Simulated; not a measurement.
# BaSm2NiO5, PBE +U: a self-consistent calculation at fixed positions

Program: an electronic-structure code (development build), plane waves with its own PAW datasets. The cell is strained, with displaced atoms. It was generated, and needn't be a real material.

## Input

Lengths are in Å, energies in eV and positions fractional. Keys for the starting density, mixing and convergence are left out.

```yaml
crystal:
  lattice:
    - [-0.024537, 6.043128, -0.004687]
    - [3.862357, -0.015897, -0.011951]
    - [1.937058, 3.018227, -6.020337]
  atoms:
    - { symbol: Ba, position: [0.006812, 0.983323, 0.001036] }
    - { symbol: Sm, position: [0.725803, 0.210438, 0.577193], spin: 6.5 }
    - { symbol: Sm, position: [0.304913, 0.827615, 0.410032], spin: 6.5 }
    - { symbol: Ni, position: [0.49915, 0.482227, 0.015981], spin: 2.6 }
    - { symbol: O, position: [0.11277, 0.337908, 0.306114] }
    - { symbol: O, position: [0.600527, 0.373302, 0.296776] }
    - { symbol: O, position: [0.904586, 0.640081, 0.705084] }
    - { symbol: O, position: [0.408144, 0.602522, 0.716004] }
    - { symbol: O, position: [0.497888, 0.986303, 0.010905] }
kpoints:
  mp_grid: { grid: [4, 5, 3], shift: [0.0, 0.5, 0.0] }
magnetization:
  spin_polarized: true
scf:
  occupations: { method: fermi_dirac, width: 0.015 }
hamiltonian:
  pseudopotentials: { kind: paw }
  xc: pbe
  hubbard:
    projectors: all-electron-ortho-atomic
    sites:
      - { species: Ni, l: d, u_eff: 3.82 }
      - { species: Sm, l: f, u_eff: 4.67 }
basis:
  ecutwfc: 420
```

## Result

- Free energy: -31122.3245 eV per cell, -3458.0361 eV per atom (its zero depends on the PAW datasets)
- Energy extrapolated to zero smearing: -31122.3245 eV per cell
- Valence electrons: 90
- k-points at the start of the run: 31
- Spin: collinear
- Total spin moment of the cell: about 12.0 μB

Electrons near each atom are the smooth valence density's integral over a sphere (radii in Å: Ba 1.40, Sm 1.40, Ni 1.38, O 0.95). The spheres may overlap, only waves up to 11 Å⁻¹ are summed, and the values aren't ionic charges. The spin moments are the program's own, from other spheres that don't overlap.

| Atom | Electrons | Spin moment, μB |
|---|---|---|
| Ba 1 | 7.33 | 0.00 |
| Sm 2 | 13.63 | 4.86 |
| Sm 3 | 13.65 | 4.90 |
| Ni 4 | 17.57 | 1.60 |
| O 5 | 5.65 | 0.02 |
| O 6 | 5.63 | 0.02 |
| O 7 | 5.60 | 0.02 |
| O 8 | 5.58 | 0.02 |
| O 9 | 5.71 | 0.03 |

Long-wave Fourier components of the smooth valence density, as its integral over the cell times exp(-iG·r), in electrons:

| h k l | d, Å | Re | Im |
|---|---|---|---|
| 0 0 1 | 6.012 | 0.17 | -2.72 |
| 1 0 1 | 5.403 | -22.6 | 2.17 |
| 1 0 0 | 5.396 | -21.6 | -0.10 |
| 0 1 1 | 3.684 | -12.2 | -0.26 |
| 0 1 0 | 3.671 | -11.0 | -2.55 |
| 1 0 2 | 3.342 | 0.76 | 2.76 |
| 1 0 -1 | 3.338 | -1.71 | -3.95 |
| 1 -1 0 | 3.267 | -2.98 | -2.41 |
| 1 1 1 | 3.242 | -6.37 | 3.51 |
| 2 0 1 | 3.022 | 20.4 | -2.18 |
| 0 0 2 | 3.006 | 14.4 | -1.54 |
| 1 -1 -1 | 2.875 | 26.4 | -0.54 |
| 1 -1 1 | 2.865 | 24.2 | -1.78 |
| 1 1 2 | 2.861 | 26.9 | -2.99 |

This state isn't known to be the ground state. An open f shell has many self-consistent states, and a run often ends in a higher one.
